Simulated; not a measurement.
# Hg2Cl2, PBE with spin-orbit coupling: a self-consistent calculation at fixed positions

Program: an electronic-structure code (development build), plane waves with its own PAW datasets. The cell matches entry 9008395 of the Crystallography Open Database, at 0.990 times its volume per atom.

## Input

Lengths are in Å, energies in eV and positions fractional. Keys for the starting density, mixing and convergence are left out.

```yaml
crystal:
  lattice:
    - [-2.23205899, 2.23205899, 5.43397613]
    - [2.23205899, -2.23205899, 5.43397613]
    - [2.23205899, 2.23205899, -5.43397613]
  atoms:
    - { symbol: Hg, position: [0.119, 0.119, 0.0] }
    - { symbol: Hg, position: [0.881, 0.881, 0.0] }
    - { symbol: Cl, position: [0.3356, 0.3356, 0.0] }
    - { symbol: Cl, position: [0.6644, 0.6644, 0.0] }
kpoints:
  mp_grid: { grid: [4, 4, 6], shift: [0.0, 0.0, 0.5] }
magnetization:
  noncollinear: true
  spin_orbit: true
scf:
  occupations: { method: fermi_dirac }
hamiltonian:
  pseudopotentials: { kind: paw_fr }
  xc: pbe
basis:
  ecutwfc: 420
```

## Result

- Free energy: -29869.2203 eV per cell, -7467.3051 eV per atom (its zero depends on the PAW datasets)
- Energy extrapolated to zero smearing: -29869.2203 eV per cell
- Valence electrons: 54
- k-points at the start of the run: 30
- Spin: spinor wavefunctions, with every site's spin moment under 0.01 μB

Electrons near each atom are the smooth valence density's integral over a sphere (radii in Å: Hg 1.40, Cl 1.28). The spheres may overlap, only waves up to 11 Å⁻¹ are summed, and the values aren't ionic charges.

| Atom | Electrons |
|---|---|
| Hg 1 | 18.58 |
| Hg 2 | 18.58 |
| Cl 3 | 6.23 |
| Cl 4 | 6.23 |

Long-wave Fourier components of the smooth valence density, as its integral over the cell times exp(-iG·r), in electrons:

| h k l | d, Å | Re | Im |
|---|---|---|---|
| 1 1 -1 | 5.434 | -2.75 | 0.00 |
| 0 1 0 | 4.129 | 17.5 | 0.00 |
| 0 1 -1 | 4.129 | 17.5 | 0.00 |
| 1 0 0 | 4.129 | 17.5 | 0.00 |
| 1 0 -1 | 4.129 | 17.5 | 0.00 |
| 0 0 1 | 3.157 | 33.5 | 0.00 |
| 1 -1 0 | 3.157 | 33.5 | 0.00 |
| 1 2 -2 | 2.813 | -8.18 | 0.00 |
| 1 2 -1 | 2.813 | -8.18 | 0.00 |
| 2 1 -2 | 2.813 | -8.18 | 0.00 |
| 2 1 -1 | 2.813 | -8.18 | 0.00 |
| 0 2 -1 | 2.729 | -1.06 | 0.00 |
| 1 1 0 | 2.729 | -1.06 | 0.00 |
| 1 1 -2 | 2.729 | -1.06 | 0.00 |

This state isn't known to be the ground state.
